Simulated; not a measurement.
# NaHZr2F11, r2SCAN: a self-consistent calculation at fixed positions

Program: an electronic-structure code (development build), plane waves with its own PAW datasets. The cell is a known structure type with other elements put in, at an estimated volume. It was generated, and needn't be a real material.

## Input

Lengths are in Å, energies in eV and positions fractional. Keys for the starting density, mixing and convergence are left out.

```yaml
crystal:
  lattice:
    - [4.545149, 3.37591, 0.0]
    - [4.545149, -3.37591, 0.0]
    - [3.435239, 0.0, -6.975183]
  atoms:
    - { symbol: Na, position: [0.0, 0.0, 0.0] }
    - { symbol: H, position: [0.0, 0.0, 0.5] }
    - { symbol: Zr, position: [0.50364, 0.50364, 0.76538] }
    - { symbol: Zr, position: [0.49636, 0.49636, 0.23462] }
    - { symbol: F, position: [0.5, 0.5, 0.5] }
    - { symbol: F, position: [0.3301, 0.6699, 0.0] }
    - { symbol: F, position: [0.6699, 0.3301, 0.0] }
    - { symbol: F, position: [0.2504, 0.2504, 0.3503] }
    - { symbol: F, position: [0.7496, 0.7496, 0.6497] }
    - { symbol: F, position: [0.2665, 0.2665, 0.8906] }
    - { symbol: F, position: [0.7335, 0.7335, 0.1094] }
    - { symbol: F, position: [0.2219, 0.8067, 0.6905] }
    - { symbol: F, position: [0.1933, 0.7781, 0.3095] }
    - { symbol: F, position: [0.7781, 0.1933, 0.3095] }
    - { symbol: F, position: [0.8067, 0.2219, 0.6905] }
kpoints:
  mp_grid: { grid: [4, 4, 3], shift: [0.0, 0.0, 0.5] }
magnetization:
  spin_polarized: false
scf:
  occupations: { method: cold, width: 0.0227 }
  lower_state_search: "off"
hamiltonian:
  pseudopotentials: { kind: paw }
  xc: r2scan
basis:
  ecutwfc: 500
```

## Result

- Free energy: -18814.6914 eV per cell, -1254.3128 eV per atom (its zero depends on the PAW datasets)
- Energy extrapolated to zero smearing: -18814.6906 eV per cell
- Valence electrons: 111
- k-points at the start of the run: 17
- Spin: not polarised

Electrons near each atom are the smooth valence density's integral over a sphere (radii in Å: Na 1.40, H 0.66, Zr 1.40, F 0.96). The spheres may overlap, only waves up to 11 Å⁻¹ are summed, and the values aren't ionic charges.

| Atom | Electrons |
|---|---|
| Na 1 | 8.40 |
| H 2 | 0.17 |
| Zr 3 | 10.40 |
| Zr 4 | 10.40 |
| F 5 | 6.76 |
| F 6 | 6.79 |
| F 7 | 6.79 |
| F 8 | 6.68 |
| F 9 | 6.68 |
| F 10 | 6.77 |
| F 11 | 6.77 |
| F 12 | 6.66 |
| F 13 | 6.66 |
| F 14 | 6.66 |
| F 15 | 6.66 |

Long-wave Fourier components of the smooth valence density, as its integral over the cell times exp(-iG·r), in electrons:

| h k l | d, Å | Re | Im |
|---|---|---|---|
| 0 0 1 | 6.975 | 8.83 | 0.00 |
| 0 1 0 | 5.201 | -16.4 | 0.00 |
| 1 0 0 | 5.201 | -16.4 | 0.00 |
| 0 1 1 | 4.880 | 0.17 | 0.00 |
| 1 0 1 | 4.880 | 0.17 | 0.00 |
| 1 1 1 | 4.489 | 7.05 | 0.00 |
| 1 1 0 | 4.077 | 41.1 | 0.00 |
| 0 1 -1 | 3.700 | 4.24 | 0.00 |
| 1 0 -1 | 3.700 | 4.24 | 0.00 |
| 1 1 2 | 3.531 | -8.97 | 0.00 |
| 0 0 2 | 3.488 | -6.57 | 0.00 |
| 1 -1 0 | 3.376 | 23.0 | 0.00 |
| 0 1 2 | 3.369 | 25.9 | 0.00 |
| 1 0 2 | 3.369 | 25.9 | 0.00 |

This state isn't known to be the ground state.
